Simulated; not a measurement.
# TmPb3, r2SCAN: a self-consistent calculation at fixed positions

Program: an electronic-structure code (development build), plane waves with its own PAW datasets. The cell matches entry 1522333 of the Crystallography Open Database, at 0.967 times its volume per atom.

## Input

Lengths are in Å, energies in eV and positions fractional. Keys for the starting density, mixing and convergence are left out.

```yaml
crystal:
  lattice:
    - [4.74033187, 0.0, 0.0]
    - [0.0, 4.74033187, 0.0]
    - [0.0, 0.0, 4.74033187]
  atoms:
    - { symbol: Tm, position: [0.0, 0.0, 0.0] }
    - { symbol: Pb, position: [0.0, 0.5, 0.5] }
    - { symbol: Pb, position: [0.5, 0.0, 0.5] }
    - { symbol: Pb, position: [0.5, 0.5, 0.0] }
kpoints:
  mp_grid: { grid: [4, 4, 4], shift: [0.0, 0.0, 0.0] }
magnetization:
  spin_polarized: false
scf:
  occupations: { method: fermi_dirac }
  lower_state_search: standard
hamiltonian:
  pseudopotentials: { kind: paw }
  xc: r2scan
basis:
  ecutwfc: 500
```

## Result

- Free energy: -48686.0902 eV per cell, -12171.5226 eV per atom (its zero depends on the PAW datasets)
- Energy extrapolated to zero smearing: -48685.9502 eV per cell
- Valence electrons: 65
- k-points at the start of the run: 10
- Spin: not polarised

Electrons near each atom are the smooth valence density's integral over a sphere (radii in Å: Tm 1.40, Pb 1.40). The spheres may overlap, only waves up to 11 Å⁻¹ are summed, and the values aren't ionic charges.

| Atom | Electrons |
|---|---|
| Tm 1 | 20.87 |
| Pb 2 | 12.12 |
| Pb 3 | 12.12 |
| Pb 4 | 12.12 |

Long-wave Fourier components of the smooth valence density, as its integral over the cell times exp(-iG·r), in electrons:

| h k l | d, Å | Re | Im |
|---|---|---|---|
| 0 0 1 | 4.740 | 8.63 | 0.00 |
| 0 1 0 | 4.740 | 8.63 | 0.00 |
| 1 0 0 | 4.740 | 8.63 | 0.00 |
| 0 1 1 | 3.352 | 8.33 | 0.00 |
| 0 1 -1 | 3.352 | 8.33 | 0.00 |
| 1 0 1 | 3.352 | 8.33 | 0.00 |
| 1 0 -1 | 3.352 | 8.33 | 0.00 |
| 1 1 0 | 3.352 | 8.33 | 0.00 |
| 1 -1 0 | 3.352 | 8.33 | 0.00 |
| 1 1 1 | 2.737 | 35.2 | 0.00 |
| 1 1 -1 | 2.737 | 35.2 | 0.00 |
| 1 -1 1 | 2.737 | 35.2 | 0.00 |
| 1 -1 -1 | 2.737 | 35.2 | 0.00 |
| 0 0 2 | 2.370 | 30.3 | 0.00 |

This state isn't known to be the ground state.
